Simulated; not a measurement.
# As4, PBE: a self-consistent calculation at fixed positions

Program: an electronic-structure code (development build), plane waves with its own PAW datasets. The cell is a known structure type with other elements put in, at an estimated volume. It was generated, and needn't be a real material.

## Input

Lengths are in Å, energies in eV and positions fractional. Keys for the starting density, mixing and convergence are left out.

```yaml
crystal:
  lattice:
    - [-3.557319, 0.0, 0.0]
    - [0.0, -4.707269, 0.0]
    - [1.77866, 0.0, 5.642274]
  atoms:
    - { symbol: As, position: [0.098, 0.91, 0.196] }
    - { symbol: As, position: [0.598, 0.59, 0.196] }
    - { symbol: As, position: [0.902, 0.09, 0.804] }
    - { symbol: As, position: [0.402, 0.41, 0.804] }
kpoints:
  mp_grid: { grid: [5, 4, 3], shift: [0.5, 0.5, 0.5] }
magnetization:
  spin_polarized: false
scf:
  occupations: { method: fermi_dirac, width: 0.0199 }
  lower_state_search: "off"
hamiltonian:
  pseudopotentials: { kind: paw }
  xc: pbe
basis:
  ecutwfc: 420
```

## Result

- Free energy: -19423.7764 eV per cell, -4855.9441 eV per atom (its zero depends on the PAW datasets)
- Energy extrapolated to zero smearing: -19423.7764 eV per cell
- Valence electrons: 60
- k-points at the start of the run: 16
- Spin: not polarised

Electrons near each atom are the smooth valence density's integral over a sphere (radii in Å: As 1.40). The spheres may overlap, only waves up to 11 Å⁻¹ are summed, and the values aren't ionic charges.

| Atom | Electrons |
|---|---|
| As 1 | 14.29 |
| As 2 | 14.29 |
| As 3 | 14.29 |
| As 4 | 14.29 |

Long-wave Fourier components of the smooth valence density, as its integral over the cell times exp(-iG·r), in electrons:

| h k l | d, Å | Re | Im |
|---|---|---|---|
| 0 0 1 | 5.642 | 17.4 | 0.00 |
| 0 1 1 | 3.615 | 22.5 | 0.00 |
| 0 1 -1 | 3.615 | -22.5 | 0.00 |
| 0 0 2 | 2.821 | -29.9 | 0.00 |
| 1 1 0 | 2.752 | 26.2 | 0.00 |
| 1 1 -1 | 2.752 | 26.2 | 0.00 |
| 1 -1 0 | 2.752 | 26.2 | 0.00 |
| 1 -1 -1 | 2.752 | 26.2 | 0.00 |
| 0 1 2 | 2.420 | 11.7 | 0.00 |
| 0 1 -2 | 2.420 | -11.7 | 0.00 |
| 0 2 0 | 2.354 | 14.3 | 0.00 |
| 1 1 1 | 2.265 | -7.54 | 0.00 |
| 1 1 -2 | 2.265 | -7.55 | 0.00 |
| 1 -1 1 | 2.265 | -7.54 | 0.00 |

This state isn't known to be the ground state.
